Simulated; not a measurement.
# Mo2Ru6, PBE: a self-consistent calculation at fixed positions

Program: an electronic-structure code (development build), plane waves with its own PAW datasets. The cell is a known structure type with other elements put in, then strained and with its atoms displaced. It was generated, and needn't be a real material.

## Input

Lengths are in Å, energies in eV and positions fractional. Keys for the starting density, mixing and convergence are left out.

```yaml
crystal:
  lattice:
    - [2.790664, 4.9632, -0.025763]
    - [-2.74756, 4.938315, 0.010662]
    - [-0.029042, -0.006951, 4.396394]
  atoms:
    - { symbol: Mo, position: [0.349778, 0.33163, 0.250588] }
    - { symbol: Mo, position: [0.668414, 0.673095, 0.772334] }
    - { symbol: Ru, position: [0.807999, 0.827547, 0.236669] }
    - { symbol: Ru, position: [0.119238, 0.669134, 0.711221] }
    - { symbol: Ru, position: [0.285788, 0.824835, 0.249607] }
    - { symbol: Ru, position: [0.130144, 0.17668, 0.764073] }
    - { symbol: Ru, position: [0.818451, 0.327767, 0.217649] }
    - { symbol: Ru, position: [0.65102, 0.192472, 0.714207] }
kpoints:
  mp_grid: { grid: [4, 4, 4], shift: [0.0, 0.5, 0.0] }
magnetization:
  spin_polarized: false
scf:
  occupations: { method: fermi_dirac }
  lower_state_search: "off"
hamiltonian:
  pseudopotentials: { kind: paw }
  xc: pbe
basis:
  ecutwfc: 420
```

## Result

- Free energy: -45183.4233 eV per cell, -5647.9279 eV per atom (its zero depends on the PAW datasets)
- Energy extrapolated to zero smearing: -45183.2873 eV per cell
- Valence electrons: 124
- k-points at the start of the run: 32
- Spin: not polarised

Electrons near each atom are the smooth valence density's integral over a sphere (radii in Å: Mo 1.40, Ru 1.40). The spheres may overlap, only waves up to 11 Å⁻¹ are summed, and the values aren't ionic charges.

| Atom | Electrons |
|---|---|
| Mo 1 | 12.78 |
| Mo 2 | 12.79 |
| Ru 3 | 15.35 |
| Ru 4 | 15.34 |
| Ru 5 | 15.21 |
| Ru 6 | 15.23 |
| Ru 7 | 15.35 |
| Ru 8 | 15.33 |

Long-wave Fourier components of the smooth valence density, as its integral over the cell times exp(-iG·r), in electrons:

| h k l | d, Å | Re | Im |
|---|---|---|---|
| 1 1 0 | 4.951 | 4.61 | 3.18 |
| 1 0 0 | 4.851 | 6.24 | 4.20 |
| 0 1 0 | 4.815 | -0.52 | -0.69 |
| 0 0 1 | 4.396 | 0.32 | -0.53 |
| 1 1 -1 | 3.292 | -1.22 | -3.34 |
| 1 1 1 | 3.282 | -3.01 | -11.3 |
| 1 0 -1 | 3.279 | -0.19 | -0.92 |
| 0 1 1 | 3.263 | 4.46 | -2.08 |
| 1 0 1 | 3.237 | 1.72 | 6.70 |
| 0 1 -1 | 3.231 | -5.02 | 0.42 |
| 2 1 0 | 2.846 | -2.54 | -7.50 |
| 1 2 0 | 2.824 | -4.08 | -6.65 |
| 1 -1 0 | 2.769 | -3.22 | -4.71 |
| 2 2 0 | 2.475 | -24.0 | -6.08 |

This state isn't known to be the ground state.
